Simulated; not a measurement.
# O4S4La4Cu4, PBE +U: a self-consistent calculation at fixed positions

Program: an electronic-structure code (development build), plane waves with its own PAW datasets. The cell is strained, with displaced atoms. It was generated, and needn't be a real material.

## Input

Lengths are in Å, energies in eV and positions fractional. Keys for the starting density, mixing and convergence are left out.

```yaml
crystal:
  lattice:
    - [7.71847, 0.193452, -0.069211]
    - [0.096726, 4.203493, 0.013646]
    - [3.785478, 0.12581, 8.476064]
  atoms:
    - { symbol: O, position: [0.117791, 0.741869, 0.998773] }
    - { symbol: O, position: [0.632964, 0.763314, 0.998645] }
    - { symbol: O, position: [0.387486, 0.263308, 0.991569] }
    - { symbol: O, position: [0.865282, 0.257706, 0.012082] }
    - { symbol: S, position: [0.288889, 0.232359, 0.658778] }
    - { symbol: S, position: [0.795069, 0.229748, 0.667391] }
    - { symbol: S, position: [0.201383, 0.742457, 0.336344] }
    - { symbol: S, position: [0.687747, 0.74694, 0.352743] }
    - { symbol: La, position: [0.059196, 0.240404, 0.142919] }
    - { symbol: La, position: [0.550391, 0.25818, 0.149585] }
    - { symbol: La, position: [0.451716, 0.757013, 0.850439] }
    - { symbol: La, position: [0.961691, 0.721187, 0.838427] }
    - { symbol: Cu, position: [0.368603, 0.753035, 0.506476] }
    - { symbol: Cu, position: [0.874673, 0.764699, 0.493837] }
    - { symbol: Cu, position: [0.118702, 0.242059, 0.506907] }
    - { symbol: Cu, position: [0.631503, 0.243988, 0.496217] }
kpoints:
  mp_grid: { grid: [3, 4, 2], shift: [0.5, 0.5, 0.0] }
magnetization:
  spin_polarized: true
scf:
  occupations: { method: fermi_dirac }
hamiltonian:
  pseudopotentials: { kind: paw }
  xc: pbe
  hubbard:
    projectors: all-electron-ortho-atomic
    sites: [{ species: Cu, l: d, u_eff: 3.56 }]
basis:
  ecutwfc: 420
```

## Result

- Free energy: -57399.8847 eV per cell, -3587.4928 eV per atom (its zero depends on the PAW datasets)
- Energy extrapolated to zero smearing: -57399.8847 eV per cell
- Valence electrons: 168
- k-points at the start of the run: 12
- Spin: collinear, with every site's spin moment under 0.01 μB

Electrons near each atom are the smooth valence density's integral over a sphere (radii in Å: O 0.95, S 1.32, La 1.40, Cu 1.40). The spheres may overlap, only waves up to 11 Å⁻¹ are summed, and the values aren't ionic charges.

| Atom | Electrons |
|---|---|
| O 1 | 5.71 |
| O 2 | 5.69 |
| O 3 | 5.72 |
| O 4 | 5.71 |
| S 5 | 5.45 |
| S 6 | 5.41 |
| S 7 | 5.41 |
| S 8 | 5.45 |
| La 9 | 8.29 |
| La 10 | 8.31 |
| La 11 | 8.27 |
| La 12 | 8.24 |
| Cu 13 | 18.66 |
| Cu 14 | 18.62 |
| Cu 15 | 18.64 |
| Cu 16 | 18.60 |

Long-wave Fourier components of the smooth valence density, as the integral over the cell of the density times exp(-iG·r), in electrons:

| h k l | d, Å | Re | Im |
|---|---|---|---|
| 0 0 1 | 8.509 | -39.3 | 1.27 |
| 1 0 0 | 7.071 | 1.10 | 0.36 |
| 1 0 1 | 6.977 | 0.32 | 0.17 |
| 1 0 -1 | 4.609 | -3.38 | -0.70 |
| 1 0 2 | 4.531 | -2.39 | 0.15 |
| 0 0 2 | 4.255 | 72.2 | -1.00 |
| 0 1 0 | 4.200 | 2.64 | -0.08 |
| 2 0 1 | 3.856 | 1.52 | -0.04 |
| 0 1 1 | 3.777 | -10.0 | -0.57 |
| 0 1 -1 | 3.755 | 1.31 | -1.07 |
| 1 1 0 | 3.678 | 1.75 | 0.98 |
| 1 1 1 | 3.675 | -1.05 | -0.77 |
| 1 -1 0 | 3.547 | -1.55 | 0.91 |
| 2 0 0 | 3.536 | 4.49 | -2.17 |

This state isn't known to be the ground state.
